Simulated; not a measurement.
# Sc2Ge4, PBE: a self-consistent calculation at fixed positions

Program: an electronic-structure code (development build), plane waves with its own PAW datasets. The cell is a known structure type with other elements put in, at an estimated volume. It was generated, and needn't be a real material.

## Input

Lengths are in Å, energies in eV and positions fractional. Keys for the starting density, mixing and convergence are left out.

```yaml
crystal:
  lattice:
    - [0.0, 2.631077, 4.495323]
    - [0.0, -2.631077, 4.495323]
    - [4.636553, 2.631077, 0.0]
  atoms:
    - { symbol: Sc, position: [0.0, 0.0, 0.0] }
    - { symbol: Sc, position: [0.25, 0.25, 0.5] }
    - { symbol: Ge, position: [0.667, 0.333, 0.666] }
    - { symbol: Ge, position: [0.333, 0.667, 0.334] }
    - { symbol: Ge, position: [0.583, 0.917, 0.834] }
    - { symbol: Ge, position: [0.917, 0.583, 0.166] }
kpoints:
  mp_grid: { grid: [5, 5, 4], shift: [0.5, 0.5, 0.5] }
magnetization:
  spin_polarized: false
scf:
  occupations: { method: fermi_dirac, width: 0.1196 }
  lower_state_search: "off"
hamiltonian:
  pseudopotentials: { kind: paw }
  xc: pbe
basis:
  ecutwfc: 420
```

## Result

- Free energy: -21454.2183 eV per cell, -3575.7031 eV per atom (its zero depends on the PAW datasets)
- Energy extrapolated to zero smearing: -21454.1248 eV per cell
- Valence electrons: 78
- k-points at the start of the run: 30
- Spin: not polarised

Electrons near each atom are the smooth valence density's integral over a sphere (radii in Å: Sc 1.40, Ge 1.40). The spheres may overlap, only waves up to 11 Å⁻¹ are summed, and the values aren't ionic charges.

| Atom | Electrons |
|---|---|
| Sc 1 | 9.73 |
| Sc 2 | 9.73 |
| Ge 3 | 12.96 |
| Ge 4 | 12.96 |
| Ge 5 | 12.96 |
| Ge 6 | 12.96 |

Long-wave Fourier components of the smooth valence density, as the integral over the cell of the density times exp(-iG·r), in electrons:

| h k l | d, Å | Re | Im |
|---|---|---|---|
| 0 1 0 | 4.079 | -3.25 | 3.25 |
| 1 0 0 | 4.079 | -3.25 | 3.25 |
| 0 1 -1 | 4.079 | -3.25 | -3.25 |
| 1 0 1 | 4.079 | -3.25 | -3.25 |
| 1 1 1 | 3.227 | -6.86 | 0.00 |
| 1 1 -1 | 3.227 | -6.86 | 0.00 |
| 0 1 1 | 2.555 | 22.9 | 22.9 |
| 0 1 -2 | 2.555 | 22.9 | -22.9 |
| 1 0 2 | 2.555 | 22.9 | -22.9 |
| 1 0 -1 | 2.555 | 22.9 | 22.9 |
| 1 2 0 | 2.507 | -3.31 | -3.31 |
| 1 2 -1 | 2.507 | -3.31 | 3.31 |
| 2 1 0 | 2.507 | -3.31 | -3.31 |
| 2 1 1 | 2.507 | -3.31 | 3.31 |

This state isn't known to be the ground state.
